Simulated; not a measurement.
# Tl6I2O2N, PBE: a self-consistent calculation at fixed positions

Program: an electronic-structure code (development build), plane waves with its own PAW datasets. The cell is a crystal's, with a point defect. It was generated, and needn't be a real material.

## Input

Lengths are in Å, energies in eV and positions fractional. Keys for the starting density, mixing and convergence are left out.

```yaml
crystal:
  lattice:
    - [3.57498, 6.191259, 0.006436]
    - [-3.581886, 6.195246, -0.001935]
    - [0.00745, 0.002312, 6.366836]
  atoms:
    - { symbol: Tl, position: [0.154079, 0.161026, 0.2556] }
    - { symbol: Tl, position: [0.830803, 0.319294, 0.772249] }
    - { symbol: Tl, position: [0.683636, 0.169439, 0.2598] }
    - { symbol: Tl, position: [0.834624, 0.855474, 0.749533] }
    - { symbol: Tl, position: [0.156643, 0.680079, 0.249606] }
    - { symbol: Tl, position: [0.315604, 0.840549, 0.749133] }
    - { symbol: I, position: [0.670798, 0.663507, 0.246602] }
    - { symbol: I, position: [0.325764, 0.33805, 0.742147] }
    - { symbol: O, position: [0.007275, 0.009598, 0.007185] }
    - { symbol: O, position: [0.984941, 0.012182, 0.488645] }
    - { symbol: "N", position: [0.98747, 0.531158, 0.020032] }
kpoints:
  mp_grid: { grid: [3, 3, 3], shift: [0.0, 0.5, 0.0] }
magnetization:
  spin_polarized: false
scf:
  occupations: { method: gaussian, width: 0.1675 }
hamiltonian:
  pseudopotentials: { kind: paw }
  xc: pbe
total_charge: -2
basis:
  ecutwfc: 420
```

## Result

- Free energy: -85187.8830 eV per cell, -7744.3530 eV per atom (its zero depends on the PAW datasets)
- Energy extrapolated to zero smearing: -85187.8435 eV per cell
- Valence electrons: 131
- k-points at the start of the run: 14
- Spin: not polarised

Electrons near each atom are the smooth valence density's integral over a sphere (radii in Å: Tl 1.40, I 1.40, O 0.95, N 1.02). The spheres may overlap, only waves up to 11 Å⁻¹ are summed, and the values aren't ionic charges.

| Atom | Electrons |
|---|---|
| Tl 1 | 11.30 |
| Tl 2 | 11.28 |
| Tl 3 | 11.29 |
| Tl 4 | 11.28 |
| Tl 5 | 11.30 |
| Tl 6 | 11.25 |
| I 7 | 15.12 |
| I 8 | 15.13 |
| O 9 | 5.56 |
| O 10 | 5.56 |
| N 11 | 4.52 |

Long-wave Fourier components of the smooth valence density, as its integral over the cell times exp(-iG·r), in electrons:

| h k l | d, Å | Re | Im |
|---|---|---|---|
| 0 0 1 | 6.367 | 4.59 | -1.36 |
| 0 1 0 | 6.200 | 5.76 | -0.85 |
| 1 0 0 | 6.194 | 16.4 | 1.28 |
| 1 1 0 | 6.193 | 7.96 | 0.28 |
| 0 1 -1 | 4.446 | -12.8 | 0.05 |
| 1 0 1 | 4.445 | 13.4 | -0.76 |
| 1 1 1 | 4.441 | -12.4 | -1.94 |
| 0 1 1 | 4.438 | 2.65 | 2.41 |
| 1 1 -1 | 4.438 | 5.31 | -2.33 |
| 1 0 -1 | 4.434 | -3.10 | 3.43 |
| 1 -1 0 | 3.578 | 13.2 | 0.50 |
| 1 2 0 | 3.578 | 20.9 | -2.80 |
| 2 1 0 | 3.575 | 13.3 | 1.75 |
| 0 0 2 | 3.183 | -52.2 | 1.14 |

This state isn't known to be the ground state.
